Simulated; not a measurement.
# Ir2O6Na2, PBE +U: a self-consistent calculation at fixed positions

Program: an electronic-structure code (development build), plane waves with its own PAW datasets. The cell is a known structure type with other elements put in, at an estimated volume. It was generated, and needn't be a real material.

## Input

Lengths are in Å, energies in eV and positions fractional. Keys for the starting density, mixing and convergence are left out.

```yaml
crystal:
  lattice:
    - [4.02842433, 0.0, 0.0]
    - [0.0, 4.02842433, 0.0]
    - [0.0, 0.0, 8.05684865]
  atoms:
    - { symbol: Ir, position: [0.0, 0.0, 0.0], spin: 1.0 }
    - { symbol: Ir, position: [0.0, 0.0, 0.5], spin: 1.0 }
    - { symbol: O, position: [0.5, 0.0, 0.0] }
    - { symbol: O, position: [0.5, 0.0, 0.5] }
    - { symbol: O, position: [0.0, 0.5, 0.0] }
    - { symbol: O, position: [0.0, 0.5, 0.5] }
    - { symbol: O, position: [0.0, 0.0, 0.25] }
    - { symbol: O, position: [0.0, 0.0, 0.75] }
    - { symbol: Na, position: [0.5, 0.5, 0.25] }
    - { symbol: Na, position: [0.5, 0.5, 0.75] }
kpoints:
  mp_grid: { grid: [5, 5, 3], shift: [0.5, 0.5, 0.0] }
magnetization:
  spin_polarized: true
scf:
  occupations: { method: fermi_dirac, width: 0.0232 }
hamiltonian:
  pseudopotentials: { kind: paw }
  xc: pbe
  hubbard:
    sites: [{ species: Ir, l: d, u_eff: 1.41 }]
    projectors: all-electron-ortho-atomic
basis:
  ecutwfc: 420
```

## Result

- Free energy: -30238.6805 eV per cell, -3023.8680 eV per atom (its zero depends on the PAW datasets)
- Energy extrapolated to zero smearing: -30238.6740 eV per cell
- Valence electrons: 88
- k-points at the start of the run: 12
- Spin: collinear
- Total spin moment of the cell: about 0.1 μB

Electrons near each atom are the smooth valence density's integral over a sphere (radii in Å: Ir 1.40, O 0.95, Na 1.40). The spheres may overlap, only waves up to 11 Å⁻¹ are summed, and the values aren't ionic charges. The spin moments are the program's own, from other spheres that don't overlap.

| Atom | Electrons | Spin moment, μB |
|---|---|---|
| Ir 1 | 16.16 | 0.01 |
| Ir 2 | 16.16 | 0.01 |
| O 3 | 5.62 | 0.00 |
| O 4 | 5.62 | 0.00 |
| O 5 | 5.62 | 0.00 |
| O 6 | 5.62 | 0.00 |
| O 7 | 5.63 | 0.00 |
| O 8 | 5.63 | 0.00 |
| Na 9 | 8.17 | 0.00 |
| Na 10 | 8.17 | 0.00 |

Long-wave Fourier components of the smooth valence density, as the integral over the cell of the density times exp(-iG·r), in electrons:

| h k l | d, Å | Re | Im |
|---|---|---|---|
| 0 1 0 | 4.028 | 19.7 | 0.00 |
| 1 0 0 | 4.028 | 19.7 | 0.00 |
| 0 0 2 | 4.028 | 19.7 | 0.00 |
| 1 1 0 | 2.849 | 22.7 | 0.00 |
| 1 -1 0 | 2.849 | 22.7 | 0.00 |
| 0 1 2 | 2.849 | 22.7 | 0.00 |
| 0 1 -2 | 2.849 | 22.7 | 0.00 |
| 1 0 2 | 2.849 | 22.7 | 0.00 |
| 1 0 -2 | 2.849 | 22.7 | 0.00 |
| 1 1 2 | 2.326 | -18.7 | 0.00 |
| 1 1 -2 | 2.326 | -18.7 | 0.00 |
| 1 -1 2 | 2.326 | -18.7 | 0.00 |
| 1 -1 -2 | 2.326 | -18.7 | 0.00 |
| 0 2 0 | 2.014 | 40.2 | 0.00 |

A later search on this cell and these settings reached a state 8.1 meV per atom lower, so the state above isn't the ground state.
